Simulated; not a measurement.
# Co4C4O12, PBE +U: a self-consistent calculation at fixed positions

Program: an electronic-structure code (development build), plane waves with its own PAW datasets. The cell is a known structure type with other elements put in, at an estimated volume. It was generated, and needn't be a real material.

## Input

Lengths are in Å, energies in eV and positions fractional. Keys for the starting density, mixing and convergence are left out.

```yaml
crystal:
  lattice:
    - [2.18325511, 1.26050413, 4.22242759]
    - [-2.18325511, 3.7815134, 0.0]
    - [6.54976534, -1.26050413, -4.22242759]
  atoms:
    - { symbol: Co, position: [0.0, 0.0, 0.0] }
    - { symbol: Co, position: [0.5, 0.0, 0.5] }
    - { symbol: Co, position: [0.0, 0.5, 0.5] }
    - { symbol: Co, position: [0.5, 0.5, 0.0] }
    - { symbol: C, position: [0.0, 0.75, 0.25] }
    - { symbol: C, position: [0.5, 0.75, 0.75] }
    - { symbol: C, position: [0.0, 0.25, 0.75] }
    - { symbol: C, position: [0.5, 0.25, 0.25] }
    - { symbol: O, position: [0.14415, 0.75, 0.39415] }
    - { symbol: O, position: [0.64415, 0.75, 0.89415] }
    - { symbol: O, position: [0.0, 0.0383, 0.25] }
    - { symbol: O, position: [0.5, 0.0383, 0.75] }
    - { symbol: O, position: [0.35585, 0.4617, 0.60585] }
    - { symbol: O, position: [0.85585, 0.4617, 0.10585] }
    - { symbol: O, position: [0.35585, 0.25, 0.10585] }
    - { symbol: O, position: [0.85585, 0.25, 0.60585] }
    - { symbol: O, position: [0.0, 0.9617, 0.75] }
    - { symbol: O, position: [0.5, 0.9617, 0.25] }
    - { symbol: O, position: [0.14415, 0.5383, 0.89415] }
    - { symbol: O, position: [0.64415, 0.5383, 0.39415] }
kpoints:
  mp_grid: { grid: [4, 5, 3], shift: [0.0, 0.5, 0.5] }
magnetization:
  spin_polarized: true
scf:
  occupations: { method: fermi_dirac, width: 0.0125 }
hamiltonian:
  pseudopotentials: { kind: paw }
  xc: pbe
  hubbard:
    projectors: all-electron-ortho-atomic
    sites: [{ species: Co, l: d, u_eff: 2.48 }]
basis:
  ecutwfc: 420
```

## Result

- Free energy: -28298.5732 eV per cell, -1414.9287 eV per atom (its zero depends on the PAW datasets)
- Energy extrapolated to zero smearing: -28298.5732 eV per cell
- Valence electrons: 156
- k-points at the start of the run: 31
- Spin: collinear
- Total spin moment of the cell: about 4.0 μB

Electrons near each atom are the smooth valence density's integral over a sphere (radii in Å: Co 1.39, C 1.06, O 0.95). The spheres may overlap, only waves up to 11 Å⁻¹ are summed, and the values aren't ionic charges. The spin moments are the program's own, from other spheres that don't overlap.

| Atom | Electrons | Spin moment, μB |
|---|---|---|
| Co 1 | 18.22 | 0.86 |
| Co 2 | 18.22 | 0.86 |
| Co 3 | 18.22 | 0.86 |
| Co 4 | 18.22 | 0.86 |
| C 5 | 6.35 | 0.01 |
| C 6 | 6.35 | 0.01 |
| C 7 | 6.35 | 0.01 |
| C 8 | 6.35 | 0.01 |
| O 9 | 6.14 | 0.02 |
| O 10 | 6.14 | 0.02 |
| O 11 | 6.13 | 0.01 |
| O 12 | 6.13 | 0.01 |
| O 13 | 6.13 | 0.01 |
| O 14 | 6.13 | 0.01 |
| O 15 | 6.14 | 0.02 |
| O 16 | 6.14 | 0.02 |
| O 17 | 6.13 | 0.01 |
| O 18 | 6.13 | 0.01 |
| O 19 | 6.13 | 0.01 |
| O 20 | 6.13 | 0.01 |

Long-wave Fourier components of the smooth valence density, as its integral over the cell times exp(-iG·r), in electrons:

| h k l | d, Å | Re | Im |
|---|---|---|---|
| 0 1 -2 | 3.623 | 0.05 | 0.00 |
| 1 0 1 | 3.623 | -0.03 | 0.00 |
| 1 1 -1 | 3.247 | 33.5 | 0.00 |
| 1 -1 1 | 3.247 | 33.6 | 0.00 |
| 0 0 2 | 3.247 | 33.6 | 0.00 |
| 1 1 -3 | 2.428 | 58.6 | 0.00 |
| 1 -1 -1 | 2.428 | 58.8 | 0.00 |
| 2 0 0 | 2.428 | 58.6 | 0.00 |
| 0 2 -2 | 2.183 | 28.1 | 0.00 |
| 1 1 1 | 2.183 | 28.1 | 0.00 |
| 1 -1 3 | 2.183 | 27.9 | 0.00 |
| 2 0 -2 | 2.111 | -4.00 | 0.00 |
| 2 -1 0 | 2.105 | 0.09 | 0.00 |
| 1 0 -3 | 2.105 | -0.07 | 0.00 |

This state isn't known to be the ground state.
